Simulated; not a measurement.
# O4I2Bi2Ba2, a composed functional: a self-consistent calculation at fixed positions

Program: an electronic-structure code (development build), plane waves with its own PAW datasets. The cell is strained, with displaced atoms. It was generated, and needn't be a real material.

## Input

Lengths are in Å, energies in eV and positions fractional. Keys for the starting density, mixing and convergence are left out.

```yaml
crystal:
  lattice:
    - [5.99613, -0.038455, -0.001303]
    - [3.042636, -7.124191, 0.014983]
    - [0.001253, 0.012981, -5.761987]
  atoms:
    - { symbol: O, position: [0.238988, 0.005026, 0.989661] }
    - { symbol: O, position: [0.745309, 0.010168, 0.534932] }
    - { symbol: O, position: [0.749771, 0.004817, 0.017345] }
    - { symbol: O, position: [0.240049, 0.004702, 0.512677] }
    - { symbol: I, position: [0.739569, 0.502099, 0.754127] }
    - { symbol: I, position: [0.264926, 0.49456, 0.241264] }
    - { symbol: Bi, position: [0.057529, 0.861258, 0.771873] }
    - { symbol: Bi, position: [0.936718, 0.144331, 0.259323] }
    - { symbol: Ba, position: [0.378854, 0.210551, 0.751316] }
    - { symbol: Ba, position: [0.613875, 0.772675, 0.28485] }
kpoints:
  mp_grid: { grid: [4, 3, 3], shift: [0.0, 0.0, 0.0] }
magnetization:
  spin_polarized: false
scf:
  occupations: { method: fermi_dirac }
  lower_state_search: "off"
hamiltonian:
  pseudopotentials: { kind: paw }
  xc: { exchange: rpw86, correlation: pbe }
basis:
  ecutwfc: 420
```

## Result

- Free energy: -54406.9068 eV per cell, -5440.6907 eV per atom (its zero depends on the PAW datasets)
- Energy extrapolated to zero smearing: -54406.9068 eV per cell
- Valence electrons: 108
- k-points at the start of the run: 19
- Spin: not polarised

Electrons near each atom are the smooth valence density's integral over a sphere (radii in Å: O 0.95, I 1.40, Bi 1.40, Ba 1.40). The spheres may overlap, only waves up to 11 Å⁻¹ are summed, and the values aren't ionic charges.

| Atom | Electrons |
|---|---|
| O 1 | 5.64 |
| O 2 | 5.63 |
| O 3 | 5.62 |
| O 4 | 5.64 |
| I 5 | 15.16 |
| I 6 | 15.15 |
| Bi 7 | 12.72 |
| Bi 8 | 12.64 |
| Ba 9 | 7.45 |
| Ba 10 | 7.37 |

Long-wave Fourier components of the smooth valence density, as the integral over the cell of the density times exp(-iG·r), in electrons:

| h k l | d, Å | Re | Im |
|---|---|---|---|
| 0 1 0 | 7.104 | 12.0 | -1.38 |
| 0 0 1 | 5.762 | 0.73 | 1.60 |
| 1 1 0 | 5.549 | 11.9 | -0.78 |
| 1 0 0 | 5.499 | 10.0 | 0.19 |
| 0 1 -1 | 4.485 | 5.13 | -1.75 |
| 0 1 1 | 4.465 | -6.29 | 2.64 |
| 1 1 -1 | 4.000 | -7.68 | 2.87 |
| 1 1 1 | 3.994 | 10.8 | 1.47 |
| 1 0 1 | 3.982 | -8.62 | -1.27 |
| 1 0 -1 | 3.974 | 11.9 | -2.23 |
| 1 2 0 | 3.740 | 7.30 | 0.48 |
| 1 -1 0 | 3.694 | 13.1 | -0.01 |
| 0 2 0 | 3.552 | 30.8 | -1.82 |
| 1 2 -1 | 3.142 | 43.2 | 2.66 |

This state isn't known to be the ground state.
